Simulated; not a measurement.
# Ho4Ge8Ir4, r2SCAN: a self-consistent calculation at fixed positions

Program: an electronic-structure code (development build), plane waves with its own PAW datasets. The cell is a slab in vacuum. It was generated, and needn't be a real material.

## Input

Lengths are in Å, energies in eV and positions fractional. Keys for the starting density, mixing and convergence are left out.

```yaml
crystal:
  lattice:
    - [9.366911, 0.0, 0.0]
    - [1.110025, -4.462319, 0.0]
    - [0.0, 0.0, 17.535217]
  atoms:
    - { symbol: Ho, position: [0.620849, 0.315176, 0.331383] }
    - { symbol: Ho, position: [0.880973, 0.089007, 0.106441] }
    - { symbol: Ge, position: [0.88387, 0.644455, 0.257226] }
    - { symbol: Ge, position: [0.618359, 0.750118, 0.17853] }
    - { symbol: Ge, position: [0.114693, 0.434187, 0.035824] }
    - { symbol: Ge, position: [0.389126, 0.944868, 0.412586] }
    - { symbol: Ho, position: [0.32328, 0.866365, 0.091291] }
    - { symbol: Ho, position: [0.173206, 0.536487, 0.347237] }
    - { symbol: Ge, position: [0.524173, 0.253743, 0.060708] }
    - { symbol: Ge, position: [0.13631, 0.0124, 0.241004] }
    - { symbol: Ge, position: [0.986291, 0.127378, 0.379169] }
    - { symbol: Ge, position: [0.362288, 0.406316, 0.198094] }
    - { symbol: Ir, position: [0.849209, 0.709345, 0.384392] }
    - { symbol: Ir, position: [0.415796, 0.88349, 0.258926] }
    - { symbol: Ir, position: [0.650859, 0.692308, 0.050389] }
    - { symbol: Ir, position: [0.081498, 0.537215, 0.176332] }
kpoints:
  mp_grid: { grid: [2, 4, 1], shift: [0.5, 0.0, 0.0] }
magnetization:
  spin_polarized: false
scf:
  occupations: { method: fermi_dirac }
  lower_state_search: standard
hamiltonian:
  pseudopotentials: { kind: paw }
  xc: r2scan
basis:
  ecutwfc: 500
```

## Result

- Free energy: -127531.9460 eV per cell, -7970.7466 eV per atom (its zero depends on the PAW datasets)
- Energy extrapolated to zero smearing: -127531.0824 eV per cell
- Valence electrons: 264
- k-points at the start of the run: 4
- Spin: not polarised

Electrons near each atom are the smooth valence density's integral over a sphere (radii in Å: Ho 1.40, Ge 1.40, Ir 1.40). The spheres may overlap, only waves up to 11 Å⁻¹ are summed, and the values aren't ionic charges.

| Atom | Electrons |
|---|---|
| Ho 1 | 18.74 |
| Ho 2 | 18.77 |
| Ge 3 | 13.38 |
| Ge 4 | 13.31 |
| Ge 5 | 12.76 |
| Ge 6 | 12.62 |
| Ho 7 | 18.95 |
| Ho 8 | 18.95 |
| Ge 9 | 12.89 |
| Ge 10 | 13.10 |
| Ge 11 | 12.89 |
| Ge 12 | 13.11 |
| Ir 13 | 16.03 |
| Ir 14 | 16.15 |
| Ir 15 | 16.02 |
| Ir 16 | 16.24 |

Long-wave Fourier components of the smooth valence density, as the integral over the cell of the density times exp(-iG·r), in electrons:

| h k l | d, Å | Re | Im |
|---|---|---|---|
| 0 0 1 | 17.535 | 36.5 | -185 |
| 1 0 0 | 9.090 | 0.79 | -14.7 |
| 0 0 2 | 8.768 | -32.0 | -15.0 |
| 1 0 1 | 8.070 | -26.8 | -5.78 |
| 1 0 -1 | 8.070 | 0.29 | 2.03 |
| 1 0 2 | 6.311 | -12.1 | 25.4 |
| 1 0 -2 | 6.311 | -1.38 | -1.74 |
| 0 0 3 | 5.845 | 31.3 | -52.0 |
| 1 0 3 | 4.916 | 12.7 | 9.25 |
| 1 0 -3 | 4.916 | -10.5 | 10.5 |
| 2 0 0 | 4.545 | 12.5 | -1.86 |
| 0 1 0 | 4.462 | -5.85 | 22.0 |
| 1 1 0 | 4.454 | -17.0 | -6.60 |
| 2 0 1 | 4.400 | 2.32 | -23.9 |

This state isn't known to be the ground state. Spin polarisation was switched off, and a magnetic state may lie much lower.
